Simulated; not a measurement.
# Ca2Ti4O8, PBE +U: a self-consistent calculation at fixed positions

Program: an electronic-structure code (development build), plane waves with its own PAW datasets. The cell is a known structure type with other elements put in, then strained and with its atoms displaced. It was generated, and needn't be a real material.

## Input

Lengths are in Å, energies in eV and positions fractional. Keys for the starting density, mixing and convergence are left out.

```yaml
crystal:
  lattice:
    - [-0.047281, 5.853922, 0.035231]
    - [5.919406, -0.047281, -0.010536]
    - [2.944899, 2.87377, -4.80729]
  atoms:
    - { symbol: Ca, position: [0.394582, 0.128603, 0.741984] }
    - { symbol: Ca, position: [0.649211, 0.894332, 0.234261] }
    - { symbol: Ti, position: [0.486092, 0.518999, 0.001041], spin: 1.0 }
    - { symbol: Ti, position: [0.004085, 0.500116, 0.494814], spin: -1.0 }
    - { symbol: Ti, position: [0.004465, 0.499708, 0.992218], spin: 1.0 }
    - { symbol: Ti, position: [0.983462, 0.007395, 0.494648], spin: -1.0 }
    - { symbol: O, position: [0.369494, 0.45511, 0.347398] }
    - { symbol: O, position: [0.975322, 0.261255, 0.86398] }
    - { symbol: O, position: [0.795961, 0.154615, 0.346599] }
    - { symbol: O, position: [0.672185, 0.890528, 0.815277] }
    - { symbol: O, position: [0.632148, 0.493509, 0.671003] }
    - { symbol: O, position: [0.033079, 0.710395, 0.153208] }
    - { symbol: O, position: [0.194808, 0.83682, 0.650191] }
    - { symbol: O, position: [0.32142, 0.125696, 0.161505] }
kpoints:
  mp_grid: { grid: [4, 4, 4], shift: [0.0, 0.5, 0.0] }
magnetization:
  spin_polarized: true
scf:
  occupations: { method: cold, width: 0.0811 }
hamiltonian:
  pseudopotentials: { kind: paw }
  xc: pbe
  hubbard:
    projectors: all-electron-ortho-atomic
    sites: [{ species: Ti, l: d, u_eff: 1.71 }]
basis:
  ecutwfc: 420
```

## Result

- Free energy: -18183.4191 eV per cell, -1298.8157 eV per atom (its zero depends on the PAW datasets)
- Energy extrapolated to zero smearing: -18183.4191 eV per cell
- Valence electrons: 116
- k-points at the start of the run: 32
- Spin: collinear
- Total spin moment of the cell: about 0.0 μB

Electrons near each atom are the smooth valence density's integral over a sphere (radii in Å: Ca 1.40, Ti 1.40, O 0.95). The spheres may overlap, only waves up to 11 Å⁻¹ are summed, and the values aren't ionic charges. The spin moments are the program's own, from other spheres that don't overlap.

| Atom | Electrons | Spin moment, μB |
|---|---|---|
| Ca 1 | 8.64 | 0.00 |
| Ca 2 | 8.57 | 0.00 |
| Ti 3 | 11.74 | -0.25 |
| Ti 4 | 11.65 | -0.15 |
| Ti 5 | 11.55 | 0.29 |
| Ti 6 | 12.43 | 0.12 |
| O 7 | 5.77 | 0.02 |
| O 8 | 5.74 | -0.01 |
| O 9 | 5.86 | -0.02 |
| O 10 | 5.82 | 0.01 |
| O 11 | 5.74 | 0.03 |
| O 12 | 5.76 | -0.01 |
| O 13 | 5.74 | -0.03 |
| O 14 | 5.72 | 0.02 |

Long-wave Fourier components of the smooth valence density, as its integral over the cell times exp(-iG·r), in electrons:

| h k l | d, Å | Re | Im |
|---|---|---|---|
| 0 1 1 | 5.052 | -10.2 | 1.40 |
| 0 1 0 | 5.036 | -6.10 | -2.42 |
| 1 0 0 | 5.030 | 10.3 | 0.84 |
| 1 0 1 | 4.976 | -10.6 | -3.64 |
| 0 0 1 | 4.819 | 0.10 | 0.11 |
| 1 -1 0 | 4.196 | -0.14 | 2.89 |
| 1 1 1 | 4.129 | 1.40 | -1.43 |
| 1 -1 -1 | 3.182 | -9.11 | 3.22 |
| 1 -1 1 | 3.147 | 6.98 | 0.44 |
| 1 1 0 | 3.145 | -5.66 | 4.63 |
| 1 1 2 | 3.126 | 8.51 | -1.91 |
| 0 2 1 | 2.959 | -11.1 | -3.70 |
| 2 0 1 | 2.926 | 11.9 | 1.91 |
| 1 0 -1 | 2.831 | -9.71 | 0.58 |

This state isn't known to be the ground state.
